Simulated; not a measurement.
# Ga3SiN4, a composed functional: a self-consistent calculation at fixed positions

Program: an electronic-structure code (development build), plane waves with its own PAW datasets. The cell is a crystal's, with a point defect. It was generated, and needn't be a real material.

## Input

Lengths are in Å, energies in eV and positions fractional. Keys for the starting density, mixing and convergence are left out.

```yaml
crystal:
  lattice:
    - [4.688748, 2.687959, 0.028414]
    - [-1.560683, 2.684092, -0.101016]
    - [3.230139, -0.127217, 5.073002]
  atoms:
    - { symbol: Ga, position: [0.362213, 0.968648, 0.986409] }
    - { symbol: Ga, position: [0.864101, 0.514734, 0.01422] }
    - { symbol: Si, position: [0.42738, 0.21143, 0.464289] }
    - { symbol: Ga, position: [0.930504, 0.78395, 0.464984] }
    - { symbol: "N", position: [0.117706, 0.183059, 0.418076] }
    - { symbol: "N", position: [0.65232, 0.588186, 0.397903] }
    - { symbol: "N", position: [0.258901, 0.349655, 0.865015] }
    - { symbol: "N", position: [0.720393, 0.960209, 0.882719] }
kpoints:
  mp_grid: { grid: [4, 6, 4], shift: [0.5, 0.0, 0.0] }
magnetization:
  spin_polarized: false
scf:
  occupations: { method: methfessel_paxton, width: 0.05 }
  lower_state_search: "off"
hamiltonian:
  pseudopotentials: { kind: paw }
  xc: { exchange: { rpw86: 0.22, b88: 0.78 }, correlation: lyp }
basis:
  ecutwfc: 420
```

## Result

- Free energy: -13575.9153 eV per cell, -1696.9894 eV per atom (its zero depends on the PAW datasets)
- Energy extrapolated to zero smearing: -13575.9154 eV per cell
- Valence electrons: 63
- k-points at the start of the run: 48
- Spin: not polarised

Electrons near each atom are the smooth valence density's integral over a sphere (radii in Å: Ga 1.40, Si 1.40, N 1.02). The spheres may overlap, only waves up to 11 Å⁻¹ are summed, and the values aren't ionic charges.

| Atom | Electrons |
|---|---|
| Ga 1 | 13.47 |
| Ga 2 | 12.89 |
| Si 3 | 4.59 |
| Ga 4 | 13.83 |
| N 5 | 5.33 |
| N 6 | 5.26 |
| N 7 | 5.14 |
| N 8 | 5.10 |

Long-wave Fourier components of the smooth valence density, as its integral over the cell times exp(-iG·r), in electrons:

| h k l | d, Å | Re | Im |
|---|---|---|---|
| 0 0 1 | 5.000 | 7.80 | -1.46 |
| 1 0 1 | 4.775 | -5.85 | -7.32 |
| 1 0 0 | 4.734 | 7.56 | 4.19 |
| 0 1 -1 | 3.017 | -2.65 | -7.84 |
| 0 1 0 | 2.908 | 1.85 | 7.08 |
| 1 0 2 | 2.850 | 7.56 | 3.80 |
| 1 0 -1 | 2.824 | -10.8 | -0.18 |
| 2 0 1 | 2.702 | -13.4 | 9.29 |
| 1 -1 1 | 2.695 | -25.2 | -3.74 |
| 1 1 0 | 2.682 | -17.4 | -5.85 |
| 0 0 2 | 2.500 | 26.2 | 15.0 |
| 1 -1 2 | 2.437 | -6.21 | -7.86 |
| 1 1 -1 | 2.416 | -5.04 | -11.1 |
| 2 0 2 | 2.388 | 5.55 | 15.1 |

This state isn't known to be the ground state.
